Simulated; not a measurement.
# Dy2B4Ni4, PBE: a self-consistent calculation at fixed positions

Program: an electronic-structure code (development build), plane waves with its own PAW datasets. The cell is a known structure type with other elements put in, then strained and with its atoms displaced. It was generated, and needn't be a real material.

## Input

Lengths are in Å, energies in eV and positions fractional. Keys for the starting density, mixing and convergence are left out.

```yaml
crystal:
  lattice:
    - [-3.13773, 4.391695, -1.8e-05]
    - [3.152034, 0.010223, 4.86235]
    - [3.144169, 4.396306, 0.014323]
  atoms:
    - { symbol: Dy, position: [0.246585, 0.497041, 0.254677] }
    - { symbol: B, position: [0.56366, 0.491409, 0.573616] }
    - { symbol: B, position: [0.920712, 0.499478, 0.934248] }
    - { symbol: B, position: [0.310717, 0.000726, 0.31228] }
    - { symbol: B, position: [0.685592, 0.015581, 0.684633] }
    - { symbol: Dy, position: [0.99562, 0.994866, 0.007601] }
    - { symbol: Ni, position: [0.88333, 0.772328, 0.609968] }
    - { symbol: Ni, position: [0.612353, 0.237067, 0.885683] }
    - { symbol: Ni, position: [0.360991, 0.724391, 0.631351] }
    - { symbol: Ni, position: [0.636889, 0.268855, 0.363247] }
kpoints:
  mp_grid: { grid: [4, 4, 4], shift: [0.0, 0.5, 0.0] }
magnetization:
  spin_polarized: false
scf:
  occupations: { method: fermi_dirac }
  lower_state_search: "off"
hamiltonian:
  pseudopotentials: { kind: paw }
  xc: pbe
basis:
  ecutwfc: 420
```

## Result

- Free energy: -45189.4620 eV per cell, -4518.9462 eV per atom (its zero depends on the PAW datasets)
- Energy extrapolated to zero smearing: -45188.6560 eV per cell
- Valence electrons: 124
- k-points at the start of the run: 32
- Spin: not polarised

Electrons near each atom are the smooth valence density's integral over a sphere (radii in Å: Dy 1.40, B 1.15, Ni 1.38). The spheres may overlap, only waves up to 11 Å⁻¹ are summed, and the values aren't ionic charges.

| Atom | Electrons |
|---|---|
| Dy 1 | 17.85 |
| B 2 | 2.85 |
| B 3 | 2.85 |
| B 4 | 2.83 |
| B 5 | 2.79 |
| Dy 6 | 17.85 |
| Ni 7 | 18.13 |
| Ni 8 | 18.27 |
| Ni 9 | 18.04 |
| Ni 10 | 18.17 |

Long-wave Fourier components of the smooth valence density, as its integral over the cell times exp(-iG·r), in electrons:

| h k l | d, Å | Re | Im |
|---|---|---|---|
| 0 1 0 | 4.855 | -0.94 | -0.34 |
| 0 1 1 | 4.535 | -6.12 | -8.42 |
| 1 -1 0 | 4.523 | -5.97 | -7.21 |
| 1 0 0 | 4.516 | -6.19 | 7.03 |
| 0 0 1 | 4.514 | -7.51 | 5.23 |
| 1 0 1 | 4.394 | -0.29 | -0.30 |
| 1 1 1 | 3.263 | 15.0 | 0.07 |
| 1 -1 1 | 3.253 | 15.9 | -1.42 |
| 1 -1 -1 | 3.141 | 0.02 | -1.53 |
| 0 2 1 | 2.742 | 32.2 | -30.2 |
| 1 -2 0 | 2.736 | 33.7 | -33.0 |
| 1 1 0 | 2.732 | 32.9 | 33.5 |
| 0 1 -1 | 2.728 | 31.9 | -31.1 |
| 1 -2 -1 | 2.643 | 21.8 | 0.63 |

This state isn't known to be the ground state.
